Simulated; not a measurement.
# OsCl6K, PBE +U with spin-orbit coupling: a self-consistent calculation at fixed positions

Program: an electronic-structure code (development build), plane waves with its own PAW datasets. The cell is a known structure type with other elements put in, at an estimated volume. It was generated, and needn't be a real material.

## Input

Lengths are in Å, energies in eV and positions fractional. Keys for the starting density, mixing and convergence are left out.

```yaml
crystal:
  lattice:
    - [6.105266, 0.0, 0.0]
    - [-0.763079, 6.057388, 0.0]
    - [-0.763079, -0.865233, 5.995283]
  atoms:
    - { symbol: Os, position: [0.0, 0.0, 0.0], spin: 2, spin_axis: [-0.12499, -0.14172, 0.98198] }
    - { symbol: Cl, position: [0.717, 0.789, 0.103] }
    - { symbol: Cl, position: [0.103, 0.717, 0.789] }
    - { symbol: Cl, position: [0.789, 0.103, 0.717] }
    - { symbol: Cl, position: [0.283, 0.211, 0.897] }
    - { symbol: Cl, position: [0.897, 0.283, 0.211] }
    - { symbol: Cl, position: [0.211, 0.897, 0.283] }
    - { symbol: K, position: [0.5, 0.5, 0.5] }
kpoints:
  mp_grid: { grid: [3, 3, 3], shift: [0.5, 0.5, 0.5] }
magnetization:
  noncollinear: true
  spin_orbit: true
scf:
  occupations: { method: fermi_dirac }
hamiltonian:
  pseudopotentials: { kind: paw_fr }
  xc: pbe
  hubbard:
    sites: [{ species: Os, l: d, u_eff: 1.59 }]
    projectors: all-electron-ortho-atomic
basis:
  ecutwfc: 420
```

## Result

- Free energy: -19433.1986 eV per cell, -2429.1498 eV per atom (its zero depends on the PAW datasets)
- Energy extrapolated to zero smearing: -19433.1910 eV per cell
- Valence electrons: 67
- k-points at the start of the run: 14
- Spin: spinor wavefunctions
- Total spin moment of the cell: about (1.4, 1.5, 1.8) μB

Electrons near each atom are the smooth valence density's integral over a sphere (radii in Å: Os 1.40, Cl 1.28, K 1.40). The spheres may overlap, only waves up to 11 Å⁻¹ are summed, and the values aren't ionic charges. The spin moments are the program's own, under a smooth weight round each atom that overlaps its neighbours', so an atom can show some of a neighbour's spin and they needn't add up to the total.

| Atom | Electrons | Spin moment (x, y, z), μB |
|---|---|---|
| Os 1 | 15.30 | 0.67, 0.76, 0.88 |
| Cl 2 | 6.31 | 0.07, 0.08, 0.10 |
| Cl 3 | 6.31 | 0.08, 0.08, 0.09 |
| Cl 4 | 6.31 | 0.07, 0.09, 0.09 |
| Cl 5 | 6.31 | 0.07, 0.08, 0.10 |
| Cl 6 | 6.31 | 0.08, 0.08, 0.09 |
| Cl 7 | 6.31 | 0.07, 0.09, 0.09 |
| K 8 | 7.77 | 0.00, 0.00, 0.00 |

Eigenvalues of the Hubbard occupation matrices (spin and orbital together):

- Os 1 5d: 0.39 0.40 0.43 0.50 0.51 0.54 0.56 0.98 0.98 0.98

Long-wave Fourier components of the smooth valence density, as its integral over the cell times exp(-iG·r), in electrons:

| h k l | d, Å | Re | Im |
|---|---|---|---|
| 0 0 1 | 5.995 | 16.0 | 0.00 |
| 1 0 0 | 5.995 | 16.0 | 0.00 |
| 0 1 0 | 5.995 | 16.0 | 0.00 |
| 1 0 -1 | 4.579 | 16.0 | 0.00 |
| 1 -1 0 | 4.579 | 16.0 | 0.00 |
| 0 1 -1 | 4.579 | 16.0 | 0.00 |
| 0 1 1 | 3.966 | 19.1 | 0.00 |
| 1 0 1 | 3.966 | 19.1 | 0.00 |
| 1 1 0 | 3.966 | 19.1 | 0.00 |
| 1 -1 -1 | 3.639 | 9.91 | 0.00 |
| 1 -1 1 | 3.639 | 9.91 | 0.00 |
| 1 1 -1 | 3.639 | 9.91 | 0.00 |
| 1 1 1 | 3.053 | -12.7 | 0.00 |
| 0 0 2 | 2.998 | 3.29 | 0.00 |

This state isn't known to be the ground state.
